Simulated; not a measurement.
# TlHg, a composed functional: a self-consistent calculation at fixed positions

Program: an electronic-structure code (development build), plane waves with its own PAW datasets. The cell is a known structure type with other elements put in, at an estimated volume. It was generated, and needn't be a real material.

## Input

Lengths are in Å, energies in eV and positions fractional. Keys for the starting density, mixing and convergence are left out.

```yaml
crystal:
  lattice:
    - [3.74393, 0.0, 0.0]
    - [0.0, 3.74393, 0.0]
    - [0.0, 0.0, 3.74393]
  atoms:
    - { symbol: Tl, position: [0.0, 0.0, 0.0] }
    - { symbol: Hg, position: [0.5, 0.5, 0.5] }
kpoints:
  mp_grid: { grid: [3, 3, 3], shift: [0, 0, 0] }
magnetization:
  spin_polarized: false
scf:
  occupations: { method: fermi_dirac }
hamiltonian:
  pseudopotentials: { kind: paw }
  xc:
    exchange: pbe
    correlation: pbe
    exx: { coeff: 0.285, omega: 0.306 }
basis:
  ecutwfc: 420
```

## Result

The hybrid ran on the mesh above. Its free energy and density were then corrected to a 5×5×5 mesh, by adding the change that a PBE run showed between the two meshes.

- Free energy: -25265.2175 eV per cell, -12632.6087 eV per atom (its zero depends on the PAW datasets)
- Valence electrons: 33
- k-points at the start of the run: 4
- Spin: not polarised

Electrons near each atom are the smooth valence density's integral over a sphere (radii in Å: Tl 1.40, Hg 1.40). The spheres may overlap, only waves up to 11 Å⁻¹ are summed, and the values aren't ionic charges.

| Atom | Electrons |
|---|---|
| Tl 1 | 11.23 |
| Hg 2 | 18.55 |

Long-wave Fourier components of the smooth valence density, as its integral over the cell times exp(-iG·r), in electrons:

| h k l | d, Å | Re | Im |
|---|---|---|---|
| 0 0 1 | 3.744 | -6.17 | 0.00 |
| 0 1 0 | 3.744 | -6.17 | 0.00 |
| 1 0 0 | 3.744 | -6.17 | 0.00 |
| 0 1 1 | 2.647 | 17.1 | 0.00 |
| 0 1 -1 | 2.647 | 17.1 | 0.00 |
| 1 0 1 | 2.647 | 17.1 | 0.00 |
| 1 0 -1 | 2.647 | 17.1 | 0.00 |
| 1 1 0 | 2.647 | 17.1 | 0.00 |
| 1 -1 0 | 2.647 | 17.1 | 0.00 |
| 1 1 1 | 2.162 | -4.32 | 0.00 |
| 1 1 -1 | 2.162 | -4.32 | 0.00 |
| 1 -1 1 | 2.162 | -4.32 | 0.00 |
| 1 -1 -1 | 2.162 | -4.32 | 0.00 |
| 0 0 2 | 1.872 | 10.3 | 0.00 |

This state isn't known to be the ground state.
